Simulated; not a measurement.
# Sn2Er2Pt4, PBE: a self-consistent calculation at fixed positions

Program: an electronic-structure code (development build), plane waves with its own PAW datasets. The cell is strained, with displaced atoms. It was generated, and needn't be a real material.

## Input

Lengths are in Å, energies in eV and positions fractional. Keys for the starting density, mixing and convergence are left out.

```yaml
crystal:
  lattice:
    - [2.156687, 3.988711, -0.013723]
    - [-2.154432, 3.98741, 0.047787]
    - [-0.122241, 0.039084, 8.697584]
  atoms:
    - { symbol: Sn, position: [0.011979, 0.989819, 0.975455] }
    - { symbol: Sn, position: [0.006181, 0.949994, 0.496051] }
    - { symbol: Er, position: [0.323378, 0.362332, 0.236251] }
    - { symbol: Er, position: [0.654176, 0.676375, 0.732852] }
    - { symbol: Pt, position: [0.316682, 0.321505, 0.577549] }
    - { symbol: Pt, position: [0.668027, 0.658489, 0.089359] }
    - { symbol: Pt, position: [0.326639, 0.341965, 0.900529] }
    - { symbol: Pt, position: [0.680632, 0.661466, 0.399091] }
kpoints:
  mp_grid: { grid: [5, 5, 2], shift: [0.0, 0.5, 0.5] }
magnetization:
  spin_polarized: false
scf:
  occupations: { method: fermi_dirac }
  lower_state_search: "off"
hamiltonian:
  pseudopotentials: { kind: paw }
  xc: pbe
basis:
  ecutwfc: 420
```

## Result

- Free energy: -86318.3486 eV per cell, -10789.7936 eV per atom (its zero depends on the PAW datasets)
- Energy extrapolated to zero smearing: -86317.7553 eV per cell
- Valence electrons: 144
- k-points at the start of the run: 25
- Spin: not polarised

Electrons near each atom are the smooth valence density's integral over a sphere (radii in Å: Sn 1.40, Er 1.40, Pt 1.40). The spheres may overlap, only waves up to 11 Å⁻¹ are summed, and the values aren't ionic charges.

| Atom | Electrons |
|---|---|
| Sn 1 | 12.51 |
| Sn 2 | 12.58 |
| Er 3 | 20.18 |
| Er 4 | 20.19 |
| Pt 5 | 17.25 |
| Pt 6 | 17.15 |
| Pt 7 | 17.19 |
| Pt 8 | 17.20 |

Long-wave Fourier components of the smooth valence density, as its integral over the cell times exp(-iG·r), in electrons:

| h k l | d, Å | Re | Im |
|---|---|---|---|
| 0 0 1 | 8.695 | -1.12 | 0.41 |
| 0 0 2 | 4.347 | 8.39 | -0.66 |
| 1 1 0 | 3.988 | -24.1 | 2.17 |
| 1 0 0 | 3.793 | -20.7 | -2.60 |
| 0 1 0 | 3.791 | -26.1 | 5.19 |
| 1 1 1 | 3.637 | 9.17 | -0.88 |
| 1 1 -1 | 3.613 | -2.41 | 0.08 |
| 0 1 1 | 3.512 | -4.25 | 2.32 |
| 1 0 -1 | 3.503 | 2.21 | -1.70 |
| 1 0 1 | 3.450 | -4.08 | -1.90 |
| 0 1 -1 | 3.438 | 2.37 | -8.38 |
| 1 1 2 | 2.952 | 15.7 | 7.01 |
| 1 1 -2 | 2.926 | 20.8 | -2.76 |
| 0 1 2 | 2.899 | 22.3 | 3.45 |

This state isn't known to be the ground state.
